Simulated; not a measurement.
# Ru4In4Se4, a composed functional: a self-consistent calculation at fixed positions

Program: an electronic-structure code (development build), plane waves with its own PAW datasets. The cell is disordered. It was generated, and needn't be a real material.

## Input

Lengths are in Å, energies in eV and positions fractional. Keys for the starting density, mixing and convergence are left out.

```yaml
crystal:
  lattice:
    - [6.771389, -0.540219, 0.014223]
    - [0.432538, 5.802947, 0.803268]
    - [-0.258801, 1.956436, 7.212805]
  atoms:
    - { symbol: Ru, position: [0.214738, 0.18145, 0.310236] }
    - { symbol: Ru, position: [0.822519, 0.939408, 0.314186] }
    - { symbol: Ru, position: [0.542605, 0.555582, 0.284769] }
    - { symbol: Ru, position: [0.886295, 0.515038, 0.06136] }
    - { symbol: In, position: [0.710068, 0.52468, 0.674916] }
    - { symbol: In, position: [0.155734, 0.284683, 0.875457] }
    - { symbol: In, position: [0.040049, 0.864766, 0.689776] }
    - { symbol: In, position: [0.161437, 0.583334, 0.454741] }
    - { symbol: Se, position: [0.581718, 0.083522, 0.591634] }
    - { symbol: Se, position: [0.529912, 0.262362, 0.059339] }
    - { symbol: Se, position: [0.80013, 0.028985, 0.912627] }
    - { symbol: Se, position: [0.385024, 0.87047, 0.912241] }
kpoints:
  mp_grid: { grid: [3, 4, 3], shift: [0.5, 0.0, 0.0] }
magnetization:
  spin_polarized: false
scf:
  occupations: { method: fermi_dirac }
  lower_state_search: "off"
hamiltonian:
  pseudopotentials: { kind: paw }
  xc: { exchange: rpw86, correlation: none }
basis:
  ecutwfc: 420
```

## Result

- Free energy: -67552.6513 eV per cell, -5629.3876 eV per atom (its zero depends on the PAW datasets)
- Energy extrapolated to zero smearing: -67552.4055 eV per cell
- Valence electrons: 180
- k-points at the start of the run: 19
- Spin: not polarised

Electrons near each atom are the smooth valence density's integral over a sphere (radii in Å: Ru 1.40, In 1.40, Se 1.40). The spheres may overlap, only waves up to 11 Å⁻¹ are summed, and the values aren't ionic charges.

| Atom | Electrons |
|---|---|
| Ru 1 | 14.71 |
| Ru 2 | 14.73 |
| Ru 3 | 14.71 |
| Ru 4 | 14.72 |
| In 5 | 11.44 |
| In 6 | 11.48 |
| In 7 | 11.48 |
| In 8 | 11.42 |
| Se 9 | 14.91 |
| Se 10 | 14.95 |
| Se 11 | 15.06 |
| Se 12 | 14.96 |

Long-wave Fourier components of the smooth valence density, as its integral over the cell times exp(-iG·r), in electrons:

| h k l | d, Å | Re | Im |
|---|---|---|---|
| 0 0 1 | 6.882 | 13.3 | -2.50 |
| 1 0 0 | 6.782 | -6.43 | 15.2 |
| 0 1 0 | 5.414 | 11.3 | -10.0 |
| 0 1 1 | 5.392 | -5.73 | 3.92 |
| 1 0 -1 | 4.971 | -0.57 | 0.78 |
| 1 0 1 | 4.701 | -4.76 | 11.3 |
| 1 -1 -1 | 4.276 | -12.2 | 23.4 |
| 1 1 0 | 4.267 | -6.67 | 14.5 |
| 1 -1 0 | 4.196 | 5.47 | -6.99 |
| 1 1 1 | 4.167 | -1.24 | -13.1 |
| 0 1 -1 | 3.626 | 7.54 | -27.1 |
| 0 1 2 | 3.606 | -6.58 | 11.6 |
| 0 0 2 | 3.441 | 2.97 | 15.0 |
| 2 0 0 | 3.391 | -3.39 | -9.92 |

This state isn't known to be the ground state.
